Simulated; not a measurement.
# S2KCo2, r2SCAN: a self-consistent calculation at fixed positions

Program: an electronic-structure code (development build), plane waves with its own PAW datasets. The cell is a known structure type with other elements put in, then strained and with its atoms displaced. It was generated, and needn't be a real material.

## Input

Lengths are in Å, energies in eV and positions fractional. Keys for the starting density, mixing and convergence are left out.

```yaml
crystal:
  lattice:
    - [-0.040778, 3.86132, -0.069221]
    - [3.947774, -0.040778, -0.091614]
    - [2.108511, 2.027395, -6.673037]
  atoms:
    - { symbol: S, position: [0.317268, 0.360941, 0.296568] }
    - { symbol: S, position: [0.620762, 0.657386, 0.729201] }
    - { symbol: K, position: [0.006125, 0.017426, 0.001793] }
    - { symbol: Co, position: [0.780799, 0.258878, 0.497353] }
    - { symbol: Co, position: [0.272509, 0.725198, 0.502524] }
kpoints:
  mp_grid: { grid: [5, 5, 3], shift: [0.0, 0.5, 0.0] }
magnetization:
  spin_polarized: false
scf:
  occupations: { method: fermi_dirac, width: 0.0707 }
  lower_state_search: "off"
hamiltonian:
  pseudopotentials: { kind: paw }
  xc: r2scan
basis:
  ecutwfc: 500
```

## Result

- Free energy: -13618.7005 eV per cell, -2723.7401 eV per atom (its zero depends on the PAW datasets)
- Energy extrapolated to zero smearing: -13618.6404 eV per cell
- Valence electrons: 55
- k-points at the start of the run: 38
- Spin: not polarised

Electrons near each atom are the smooth valence density's integral over a sphere (radii in Å: S 1.32, K 1.40, Co 1.39). The spheres may overlap, only waves up to 11 Å⁻¹ are summed, and the values aren't ionic charges.

| Atom | Electrons |
|---|---|
| S 1 | 5.47 |
| S 2 | 5.31 |
| K 3 | 7.84 |
| Co 4 | 16.68 |
| Co 5 | 16.51 |

Long-wave Fourier components of the smooth valence density, as the integral over the cell of the density times exp(-iG·r), in electrons:

| h k l | d, Å | Re | Im |
|---|---|---|---|
| 0 0 1 | 6.584 | -26.1 | 0.09 |
| 0 1 1 | 3.828 | 3.75 | 0.05 |
| 1 0 1 | 3.740 | 0.90 | -0.82 |
| 0 1 0 | 3.730 | -1.25 | -0.55 |
| 1 0 0 | 3.667 | 2.66 | -1.11 |
| 0 0 2 | 3.292 | 26.2 | 0.84 |
| 0 1 2 | 3.005 | 7.55 | -1.74 |
| 1 0 2 | 2.952 | 9.09 | -0.14 |
| 0 1 -1 | 2.867 | 12.1 | -0.21 |
| 1 0 -1 | 2.847 | 7.82 | 1.23 |
| 1 -1 0 | 2.789 | -14.5 | 6.75 |
| 1 1 1 | 2.728 | -14.7 | 2.32 |
| 1 -1 -1 | 2.575 | 26.0 | -4.98 |
| 1 1 2 | 2.574 | 26.7 | -3.41 |

This state isn't known to be the ground state. Spin polarisation was switched off, and a magnetic state may lie much lower.
